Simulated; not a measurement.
# F6AsK, r2SCAN0: a self-consistent calculation at fixed positions

Program: an electronic-structure code (development build), plane waves with its own PAW datasets. The cell is strained, with displaced atoms. It was generated, and needn't be a real material.

## Input

Lengths are in Å, energies in eV and positions fractional. Keys for the starting density, mixing and convergence are left out.

```yaml
crystal:
  lattice:
    - [3.64016, 2.032904, 2.318706]
    - [-3.664508, 2.070876, 2.322402]
    - [0.02071, -4.182936, 2.390214]
  atoms:
    - { symbol: F, position: [0.301218, 0.284289, 0.930936] }
    - { symbol: F, position: [0.903992, 0.206221, 0.350262] }
    - { symbol: F, position: [0.228497, 0.920054, 0.240081] }
    - { symbol: F, position: [0.774381, 0.776855, 0.064309] }
    - { symbol: F, position: [0.073746, 0.688474, 0.774382] }
    - { symbol: F, position: [0.724924, 0.09526, 0.699157] }
    - { symbol: As, position: [0.999764, 0.013397, 0.983345] }
    - { symbol: K, position: [0.521617, 0.508065, 0.508143] }
kpoints:
  mp_grid: { grid: [2, 2, 2], shift: [0, 0, 0] }
magnetization:
  spin_polarized: false
scf:
  occupations: { method: gaussian, width: 0.011 }
hamiltonian:
  pseudopotentials: { kind: paw }
  xc: r2scan0
basis:
  ecutwfc: 500
```

## Result

The hybrid ran on the mesh above. Its free energy and density were then corrected to a 4×4×4 mesh, by adding the change that an r2SCAN run showed between the two meshes.

- Free energy: -11261.9193 eV per cell, -1407.7399 eV per atom (its zero depends on the PAW datasets)
- Valence electrons: 66
- k-points at the start of the run: 8
- Spin: not polarised

Electrons near each atom are the smooth valence density's integral over a sphere (radii in Å: F 0.96, As 1.40, K 1.40). The spheres may overlap, only waves up to 11 Å⁻¹ are summed, and the values aren't ionic charges.

| Atom | Electrons |
|---|---|
| F 1 | 6.72 |
| F 2 | 6.71 |
| F 3 | 6.85 |
| F 4 | 7.00 |
| F 5 | 6.76 |
| F 6 | 6.71 |
| As 7 | 16.78 |
| K 8 | 7.84 |

Long-wave Fourier components of the smooth valence density, as the integral over the cell of the density times exp(-iG·r), in electrons:

| h k l | d, Å | Re | Im |
|---|---|---|---|
| 0 0 1 | 4.717 | 12.3 | 2.52 |
| 0 1 0 | 4.681 | 15.0 | -1.32 |
| 1 0 0 | 4.652 | 15.0 | 1.90 |
| 1 -1 0 | 3.652 | 15.7 | 0.33 |
| 0 1 -1 | 3.628 | 13.0 | 8.66 |
| 1 0 -1 | 3.596 | 15.2 | -4.32 |
| 1 0 1 | 3.087 | 11.1 | -5.41 |
| 0 1 1 | 3.083 | 13.0 | 0.20 |
| 1 1 0 | 3.033 | 15.0 | 5.34 |
| 1 -1 1 | 2.898 | 14.8 | -7.11 |
| 1 -1 -1 | 2.878 | 16.5 | -1.51 |
| 1 1 -1 | 2.826 | 10.0 | 7.88 |
| 0 0 2 | 2.358 | 3.78 | 4.00 |
| 1 1 1 | 2.343 | -20.8 | 2.16 |

This state isn't known to be the ground state.
